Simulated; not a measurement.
# PIr2, a composed functional: a self-consistent calculation at fixed positions

Program: an electronic-structure code (development build), plane waves with its own PAW datasets. The cell matches entry 1011371 of the Crystallography Open Database, at 1.032 times its volume per atom.

## Input

Lengths are in Å, energies in eV and positions fractional. Keys for the starting density, mixing and convergence are left out.

```yaml
crystal:
  lattice:
    - [0.0, 2.796759, 2.796759]
    - [2.796759, 0.0, 2.796759]
    - [2.796759, 2.796759, 0.0]
  atoms:
    - { symbol: P, position: [0.0, 0.0, 0.0] }
    - { symbol: Ir, position: [0.25, 0.25, 0.25] }
    - { symbol: Ir, position: [0.75, 0.75, 0.75] }
kpoints:
  mp_grid: { grid: [3, 3, 3], shift: [0, 0, 0] }
magnetization:
  spin_polarized: false
scf:
  occupations: { method: gaussian, width: 0.0256 }
hamiltonian:
  pseudopotentials: { kind: paw }
  xc:
    exchange: pbe
    correlation: pbe
    exx: { coeff: 0.166, omega: 0.23 }
basis:
  ecutwfc: 420
```

## Result

The hybrid ran on the mesh above. Its free energy and density were then corrected to a 6×6×6 mesh, by adding the change that a PBE run showed between the two meshes.

- Free energy: -24630.2371 eV per cell, -8210.0790 eV per atom (its zero depends on the PAW datasets)
- Valence electrons: 39
- k-points at the start of the run: 4
- Spin: not polarised

Electrons near each atom are the smooth valence density's integral over a sphere (radii in Å: P 1.39, Ir 1.40). The spheres may overlap, only waves up to 11 Å⁻¹ are summed, and the values aren't ionic charges.

| Atom | Electrons |
|---|---|
| P 1 | 5.58 |
| Ir 2 | 16.30 |
| Ir 3 | 16.30 |

Long-wave Fourier components of the smooth valence density, as its integral over the cell times exp(-iG·r), in electrons:

| h k l | d, Å | Re | Im |
|---|---|---|---|
| 0 0 1 | 3.229 | 1.97 | 0.00 |
| 0 1 0 | 3.229 | 1.97 | 0.00 |
| 1 0 0 | 3.229 | 1.97 | 0.00 |
| 1 1 1 | 3.229 | 1.97 | 0.00 |
| 0 1 1 | 2.797 | -17.0 | 0.00 |
| 1 0 1 | 2.797 | -17.0 | 0.00 |
| 1 1 0 | 2.797 | -17.0 | 0.00 |
| 0 1 -1 | 1.978 | 11.4 | 0.00 |
| 1 0 -1 | 1.978 | 11.4 | 0.00 |
| 1 1 2 | 1.978 | 11.4 | 0.00 |
| 1 -1 0 | 1.978 | 11.4 | 0.00 |
| 1 2 1 | 1.978 | 11.4 | 0.00 |
| 2 1 1 | 1.978 | 11.4 | 0.00 |
| 0 1 2 | 1.687 | -0.18 | 0.00 |

This state isn't known to be the ground state.
